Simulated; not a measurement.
# Ca2PdO3, PBE: a self-consistent calculation at fixed positions

Program: an electronic-structure code (development build), plane waves with its own PAW datasets. The cell is a known structure type with other elements put in, at an estimated volume. It was generated, and needn't be a real material.

## Input

Lengths are in Å, energies in eV and positions fractional. Keys for the starting density, mixing and convergence are left out.

```yaml
crystal:
  lattice:
    - [0.0, 0.0, 3.604229]
    - [0.0, -3.833287, 0.0]
    - [6.264324, 1.916643, -1.802115]
  atoms:
    - { symbol: Ca, position: [0.3539, 0.3539, 0.7078] }
    - { symbol: Ca, position: [0.6461, 0.6461, 0.2922] }
    - { symbol: Pd, position: [0.0, 0.0, 0.0] }
    - { symbol: O, position: [0.0, 0.5, 0.0] }
    - { symbol: O, position: [0.1519, 0.1519, 0.3038] }
    - { symbol: O, position: [0.8481, 0.8481, 0.6962] }
kpoints:
  mp_grid: { grid: [5, 5, 3], shift: [0.5, 0.5, 0.0] }
magnetization:
  spin_polarized: false
scf:
  occupations: { method: fermi_dirac }
  lower_state_search: "off"
hamiltonian:
  pseudopotentials: { kind: paw }
  xc: pbe
basis:
  ecutwfc: 420
```

## Result

- Free energy: -12313.1612 eV per cell, -2052.1935 eV per atom (its zero depends on the PAW datasets)
- Energy extrapolated to zero smearing: -12313.1605 eV per cell
- Valence electrons: 56
- k-points at the start of the run: 38
- Spin: not polarised

Electrons near each atom are the smooth valence density's integral over a sphere (radii in Å: Ca 1.40, Pd 1.40, O 0.95). The spheres may overlap, only waves up to 11 Å⁻¹ are summed, and the values aren't ionic charges.

| Atom | Electrons |
|---|---|
| Ca 1 | 8.42 |
| Ca 2 | 8.42 |
| Pd 3 | 18.23 |
| O 4 | 5.78 |
| O 5 | 5.66 |
| O 6 | 5.66 |

Long-wave Fourier components of the smooth valence density, as its integral over the cell times exp(-iG·r), in electrons:

| h k l | d, Å | Re | Im |
|---|---|---|---|
| 0 0 1 | 6.264 | 13.6 | 0.00 |
| 0 1 -1 | 3.666 | 6.13 | 0.00 |
| 0 1 0 | 3.666 | 6.13 | 0.00 |
| 1 0 0 | 3.464 | 15.6 | 0.00 |
| 1 0 -1 | 3.464 | 15.6 | 0.00 |
| 0 0 2 | 3.132 | -0.75 | 0.00 |
| 0 1 -2 | 2.824 | 8.26 | 0.00 |
| 0 1 1 | 2.824 | 8.26 | 0.00 |
| 1 0 1 | 2.729 | 16.2 | 0.00 |
| 1 0 -2 | 2.729 | 16.2 | 0.00 |
| 1 1 -1 | 2.626 | 24.3 | 0.00 |
| 1 -1 0 | 2.626 | 24.3 | 0.00 |
| 1 1 0 | 2.422 | 0.66 | 0.00 |
| 1 1 -2 | 2.422 | 0.66 | 0.00 |

This state isn't known to be the ground state.
